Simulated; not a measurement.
# Ni5Ce, PBE +U: a self-consistent calculation at fixed positions

Program: an electronic-structure code (development build), plane waves with its own PAW datasets. The cell matches entry 1525104 of the Crystallography Open Database, at 0.991 times its volume per atom.

## Input

Lengths are in Å, energies in eV and positions fractional. Keys for the starting density, mixing and convergence are left out.

```yaml
crystal:
  lattice:
    - [4.84576976, 0.0, 0.0]
    - [-2.42288488, 4.19655626, 0.0]
    - [0.0, 0.0, 3.98429958]
  atoms:
    - { symbol: Ni, position: [0.5, 0.0, 0.5], spin: 2.0 }
    - { symbol: Ni, position: [0.5, 0.5, 0.5], spin: 2.0 }
    - { symbol: Ni, position: [0.0, 0.5, 0.5], spin: 2.0 }
    - { symbol: Ce, position: [0.0, 0.0, 0.0], spin: 1.0 }
    - { symbol: Ni, position: [0.3333, 0.6667, 0.0], spin: 2.0 }
    - { symbol: Ni, position: [0.6666, 0.3333, 0.0], spin: 2.0 }
kpoints:
  mp_grid: { grid: [4, 4, 5], shift: [0.0, 0.0, 0.0] }
magnetization:
  spin_polarized: true
scf:
  occupations: { method: methfessel_paxton, width: 0.2301 }
hamiltonian:
  pseudopotentials: { kind: paw }
  xc: pbe
  hubbard:
    projectors: all-electron-ortho-atomic
    sites:
      - { species: Ce, l: f, u_eff: 3.49 }
      - { species: Ni, l: d, u_eff: 6.0 }
basis:
  ecutwfc: 420
```

## Result

- Free energy: -35762.2477 eV per cell, -5960.3746 eV per atom (its zero depends on the PAW datasets)
- Energy extrapolated to zero smearing: -35762.2480 eV per cell
- Valence electrons: 102
- k-points at the start of the run: 42 (the crystal's symmetry wasn't imposed)
- Spin: collinear
- Total spin moment of the cell: about 1.6 μB

Electrons near each atom are the smooth valence density's integral over a sphere (radii in Å: Ni 1.38, Ce 1.40). The spheres may overlap, only waves up to 11 Å⁻¹ are summed, and the values aren't ionic charges. The spin moments are the program's own, from other spheres that don't overlap.

| Atom | Electrons | Spin moment, μB |
|---|---|---|
| Ni 1 | 17.94 | 0.93 |
| Ni 2 | 17.94 | 0.89 |
| Ni 3 | 17.94 | 0.89 |
| Ce 4 | 9.46 | -1.00 |
| Ni 5 | 18.14 | 0.04 |
| Ni 6 | 18.14 | 0.04 |

Long-wave Fourier components of the smooth valence density, as its integral over the cell times exp(-iG·r), in electrons:

| h k l | d, Å | Re | Im |
|---|---|---|---|
| 1 0 0 | 4.197 | -23.9 | 0.00 |
| 1 -1 0 | 4.197 | -23.9 | 0.00 |
| 0 1 0 | 4.197 | -23.9 | 0.00 |
| 0 0 1 | 3.984 | -8.20 | 0.00 |
| 1 0 1 | 2.889 | 4.15 | 0.00 |
| 1 0 -1 | 2.889 | 4.23 | 0.00 |
| 1 -1 1 | 2.889 | 4.15 | 0.00 |
| 1 -1 -1 | 2.889 | 4.22 | 0.00 |
| 0 1 1 | 2.889 | 4.19 | 0.00 |
| 0 1 -1 | 2.889 | 4.20 | 0.00 |
| 2 -1 0 | 2.423 | 15.0 | 0.02 |
| 1 1 0 | 2.423 | 15.1 | 0.01 |
| 1 -2 0 | 2.423 | 15.1 | 0.01 |
| 2 0 0 | 2.098 | 23.5 | -0.01 |

This state isn't known to be the ground state. An open f shell has many self-consistent states, and a run often ends in a higher one.
